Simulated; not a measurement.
# Tl2Sn4In2, PBE: a self-consistent calculation at fixed positions

Program: an electronic-structure code (development build), plane waves with its own PAW datasets. The cell is a known structure type with other elements put in, then strained and with its atoms displaced. It was generated, and needn't be a real material.

## Input

Lengths are in Å, energies in eV and positions fractional. Keys for the starting density, mixing and convergence are left out.

```yaml
crystal:
  lattice:
    - [-4.118086, 4.055687, 3.491732]
    - [4.100841, -4.076627, 3.496092]
    - [4.161715, 4.120255, -3.516439]
  atoms:
    - { symbol: Tl, position: [0.260018, 0.253052, 0.007989] }
    - { symbol: Tl, position: [0.753849, 0.755933, 0.000962] }
    - { symbol: Sn, position: [0.684571, 0.171357, 0.866126] }
    - { symbol: Sn, position: [0.186402, 0.321671, 0.492829] }
    - { symbol: Sn, position: [0.327998, 0.811324, 0.143125] }
    - { symbol: Sn, position: [0.815522, 0.676228, 0.513315] }
    - { symbol: In, position: [0.759762, 0.258541, 0.50362] }
    - { symbol: In, position: [0.23605, 0.733794, 0.483726] }
kpoints:
  mp_grid: { grid: [4, 4, 3], shift: [0.5, 0.5, 0.0] }
magnetization:
  spin_polarized: false
scf:
  occupations: { method: fermi_dirac }
  lower_state_search: "off"
hamiltonian:
  pseudopotentials: { kind: paw }
  xc: pbe
basis:
  ecutwfc: 420
```

## Result

- Free energy: -58178.1062 eV per cell, -7272.2633 eV per atom (its zero depends on the PAW datasets)
- Energy extrapolated to zero smearing: -58178.0084 eV per cell
- Valence electrons: 108
- k-points at the start of the run: 24
- Spin: not polarised

Electrons near each atom are the smooth valence density's integral over a sphere (radii in Å: Tl 1.40, Sn 1.40, In 1.40). The spheres may overlap, only waves up to 11 Å⁻¹ are summed, and the values aren't ionic charges.

| Atom | Electrons |
|---|---|
| Tl 1 | 11.21 |
| Tl 2 | 11.22 |
| Sn 3 | 12.13 |
| Sn 4 | 12.20 |
| Sn 5 | 12.19 |
| Sn 6 | 12.21 |
| In 7 | 11.64 |
| In 8 | 11.65 |

Long-wave Fourier components of the smooth valence density, as its integral over the cell times exp(-iG·r), in electrons:

| h k l | d, Å | Re | Im |
|---|---|---|---|
| 0 0 1 | 5.842 | -8.78 | -1.46 |
| 1 -1 0 | 5.781 | -8.59 | 1.92 |
| 1 0 -1 | 5.348 | 1.46 | -0.20 |
| 0 1 -1 | 5.328 | 2.83 | -0.50 |
| 0 1 0 | 5.323 | -1.83 | 0.43 |
| 1 0 0 | 5.296 | 0.26 | 0.37 |
| 1 -1 -1 | 4.131 | 9.51 | 0.03 |
| 1 -1 1 | 4.088 | 11.8 | 1.74 |
| 1 1 -1 | 3.494 | 3.46 | 1.90 |
| 1 0 -2 | 3.281 | 21.0 | 0.53 |
| 0 1 -2 | 3.266 | -24.7 | -2.33 |
| 0 1 1 | 3.262 | 25.5 | 0.50 |
| 2 -1 -1 | 3.252 | -23.3 | 0.72 |
| 1 -2 0 | 3.248 | -22.0 | 1.36 |

This state isn't known to be the ground state.
